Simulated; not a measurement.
# SrF6Cs2Tl, PBE: a self-consistent calculation at fixed positions

Program: an electronic-structure code (development build), plane waves with its own PAW datasets. The cell is a known structure type with other elements put in, then strained and with its atoms displaced. It was generated, and needn't be a real material.

## Input

Lengths are in Å, energies in eV and positions fractional. Keys for the starting density, mixing and convergence are left out.

```yaml
crystal:
  lattice:
    - [0.012664, 4.797684, 4.747466]
    - [4.768303, -0.009945, 4.770075]
    - [4.746284, 4.798274, 0.012074]
  atoms:
    - { symbol: Sr, position: [0.000223, 0.990426, 0.000888] }
    - { symbol: F, position: [0.785161, 0.215515, 0.19642] }
    - { symbol: F, position: [0.205724, 0.791435, 0.211642] }
    - { symbol: F, position: [0.216332, 0.787152, 0.783081] }
    - { symbol: F, position: [0.788775, 0.210306, 0.779505] }
    - { symbol: F, position: [0.208817, 0.212192, 0.792165] }
    - { symbol: F, position: [0.789777, 0.781505, 0.223369] }
    - { symbol: Cs, position: [0.24275, 0.239177, 0.259633] }
    - { symbol: Cs, position: [0.759256, 0.732973, 0.751211] }
    - { symbol: Tl, position: [0.500428, 0.502453, 0.502146] }
kpoints:
  mp_grid: { grid: [4, 3, 4], shift: [0.0, 0.5, 0.0] }
magnetization:
  spin_polarized: false
scf:
  occupations: { method: fermi_dirac }
  lower_state_search: "off"
hamiltonian:
  pseudopotentials: { kind: paw }
  xc: pbe
basis:
  ecutwfc: 420
```

## Result

- Free energy: -31185.7597 eV per cell, -3118.5760 eV per atom (its zero depends on the PAW datasets)
- Energy extrapolated to zero smearing: -31185.7095 eV per cell
- Valence electrons: 83
- k-points at the start of the run: 26
- Spin: not polarised

Electrons near each atom are the smooth valence density's integral over a sphere (radii in Å: Sr 1.40, F 0.96, Cs 1.40, Tl 1.40). The spheres may overlap, only waves up to 11 Å⁻¹ are summed, and the values aren't ionic charges.

| Atom | Electrons |
|---|---|
| Sr 1 | 9.25 |
| F 2 | 6.70 |
| F 3 | 6.71 |
| F 4 | 6.70 |
| F 5 | 6.68 |
| F 6 | 6.69 |
| F 7 | 6.71 |
| Cs 8 | 6.68 |
| Cs 9 | 6.68 |
| Tl 10 | 11.02 |

Long-wave Fourier components of the smooth valence density, as its integral over the cell times exp(-iG·r), in electrons:

| h k l | d, Å | Re | Im |
|---|---|---|---|
| 0 1 0 | 5.527 | 6.24 | 0.58 |
| 1 1 1 | 5.512 | 7.17 | 0.92 |
| 0 0 1 | 5.493 | 6.20 | 0.28 |
| 1 0 0 | 5.492 | 7.57 | 0.07 |
| 1 0 1 | 4.803 | 20.0 | -0.07 |
| 1 1 0 | 4.753 | 20.1 | -0.96 |
| 0 1 1 | 4.751 | 20.2 | -1.21 |
| 0 1 -1 | 3.382 | 11.1 | -0.01 |
| 1 -1 0 | 3.381 | 11.4 | -1.38 |
| 2 1 1 | 3.375 | 11.6 | 0.49 |
| 1 1 2 | 3.374 | 11.7 | -2.72 |
| 1 2 1 | 3.372 | 11.4 | 1.26 |
| 1 0 -1 | 3.348 | 11.3 | 0.33 |
| 1 -1 1 | 2.896 | -5.34 | -0.70 |

This state isn't known to be the ground state.
